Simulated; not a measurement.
# CZr, PBEsol: a self-consistent calculation at fixed positions

Program: an electronic-structure code (development build), plane waves with its own PAW datasets. The cell matches entry 1011322 of the Crystallography Open Database, at 0.953 times its volume per atom.

## Input

Lengths are in Å, energies in eV and positions fractional. Keys for the starting density, mixing and convergence are left out.

```yaml
crystal:
  lattice:
    - [0.0, 2.342281, 2.342281]
    - [2.342281, 0.0, 2.342281]
    - [2.342281, 2.342281, 0.0]
  atoms:
    - { symbol: C, position: [0.0, 0.0, 0.0] }
    - { symbol: Zr, position: [0.5, 0.5, 0.5] }
kpoints:
  mp_grid: { grid: [7, 7, 7], shift: [0.0, 0.0, 0.0] }
magnetization:
  spin_polarized: false
scf:
  occupations: { method: methfessel_paxton, width: 0.0196 }
  lower_state_search: "off"
hamiltonian:
  pseudopotentials: { kind: paw }
  xc: pbesol
basis:
  ecutwfc: 420
```

## Result

- Free energy: -4377.1652 eV per cell, -2188.5826 eV per atom (its zero depends on the PAW datasets)
- Energy extrapolated to zero smearing: -4377.1652 eV per cell
- Valence electrons: 16
- k-points at the start of the run: 20
- Spin: not polarised

Electrons near each atom are the smooth valence density's integral over a sphere (radii in Å: C 1.06, Zr 1.40). The spheres may overlap, only waves up to 11 Å⁻¹ are summed, and the values aren't ionic charges.

| Atom | Electrons |
|---|---|
| C 1 | 3.81 |
| Zr 2 | 10.31 |

Long-wave Fourier components of the smooth valence density, as its integral over the cell times exp(-iG·r), in electrons:

| h k l | d, Å | Re | Im |
|---|---|---|---|
| 0 0 1 | 2.705 | -3.07 | 0.00 |
| 0 1 0 | 2.705 | -3.07 | 0.00 |
| 1 0 0 | 2.705 | -3.07 | 0.00 |
| 1 1 1 | 2.705 | -3.07 | 0.00 |
| 0 1 1 | 2.342 | 5.90 | 0.00 |
| 1 0 1 | 2.342 | 5.90 | 0.00 |
| 1 1 0 | 2.342 | 5.90 | 0.00 |
| 0 1 -1 | 1.656 | 2.62 | 0.00 |
| 1 0 -1 | 1.656 | 2.62 | 0.00 |
| 1 1 2 | 1.656 | 2.62 | 0.00 |
| 1 2 1 | 1.656 | 2.62 | 0.00 |
| 1 -1 0 | 1.656 | 2.62 | 0.00 |
| 2 1 1 | 1.656 | 2.62 | 0.00 |
| 0 1 2 | 1.412 | -0.83 | 0.00 |

This state isn't known to be the ground state.
